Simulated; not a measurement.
# Rh4Th2, LDA: a self-consistent calculation at fixed positions

Program: an electronic-structure code (development build), plane waves with its own PAW datasets. The cell is a known structure type with other elements put in, at an estimated volume. It was generated, and needn't be a real material.

## Input

Lengths are in Å, energies in eV and positions fractional. Keys for the starting density, mixing and convergence are left out.

```yaml
crystal:
  lattice:
    - [0.0, 3.806924, 3.806924]
    - [3.806924, 0.0, 3.806924]
    - [3.806924, 3.806924, 0.0]
  atoms:
    - { symbol: Rh, position: [0.625, 0.625, 0.625] }
    - { symbol: Rh, position: [0.125, 0.625, 0.625] }
    - { symbol: Rh, position: [0.625, 0.625, 0.125] }
    - { symbol: Rh, position: [0.625, 0.125, 0.625] }
    - { symbol: Th, position: [0.0, 0.0, 0.0] }
    - { symbol: Th, position: [0.25, 0.25, 0.25] }
kpoints:
  mp_grid: { grid: [4, 4, 4], shift: [0.0, 0.0, 0.0] }
magnetization:
  spin_polarized: false
scf:
  occupations: { method: fermi_dirac, width: 0.1174 }
  lower_state_search: "off"
hamiltonian:
  pseudopotentials: { kind: paw }
  xc: lda
basis:
  ecutwfc: 420
```

## Result

- Free energy: -50863.9119 eV per cell, -8477.3186 eV per atom (its zero depends on the PAW datasets)
- Energy extrapolated to zero smearing: -50863.7920 eV per cell
- Valence electrons: 92
- k-points at the start of the run: 8
- Spin: not polarised

Electrons near each atom are the smooth valence density's integral over a sphere (radii in Å: Rh 1.40, Th 1.40). The spheres may overlap, only waves up to 11 Å⁻¹ are summed, and the values aren't ionic charges.

| Atom | Electrons |
|---|---|
| Rh 1 | 16.43 |
| Rh 2 | 16.43 |
| Rh 3 | 16.43 |
| Rh 4 | 16.43 |
| Th 5 | 8.70 |
| Th 6 | 8.70 |

Long-wave Fourier components of the smooth valence density, as the integral over the cell of the density times exp(-iG·r), in electrons:

| h k l | d, Å | Re | Im |
|---|---|---|---|
| 0 1 0 | 4.396 | -12.4 | 12.4 |
| 1 0 0 | 4.396 | -12.4 | 12.4 |
| 0 0 1 | 4.396 | -12.4 | 12.4 |
| 1 1 1 | 4.396 | -12.4 | -12.4 |
| 0 1 -1 | 2.692 | 5.85 | 0.00 |
| 1 0 -1 | 2.692 | 5.85 | 0.00 |
| 1 -1 0 | 2.692 | 5.85 | 0.00 |
| 1 2 1 | 2.692 | 5.85 | 0.00 |
| 2 1 1 | 2.692 | 5.85 | 0.00 |
| 1 1 2 | 2.692 | 5.85 | 0.00 |
| 0 2 1 | 2.296 | 13.3 | 13.3 |
| 1 1 -1 | 2.296 | 13.3 | -13.3 |
| 1 2 0 | 2.296 | 13.3 | 13.3 |
| 1 -1 1 | 2.296 | 13.3 | -13.3 |

This state isn't known to be the ground state.
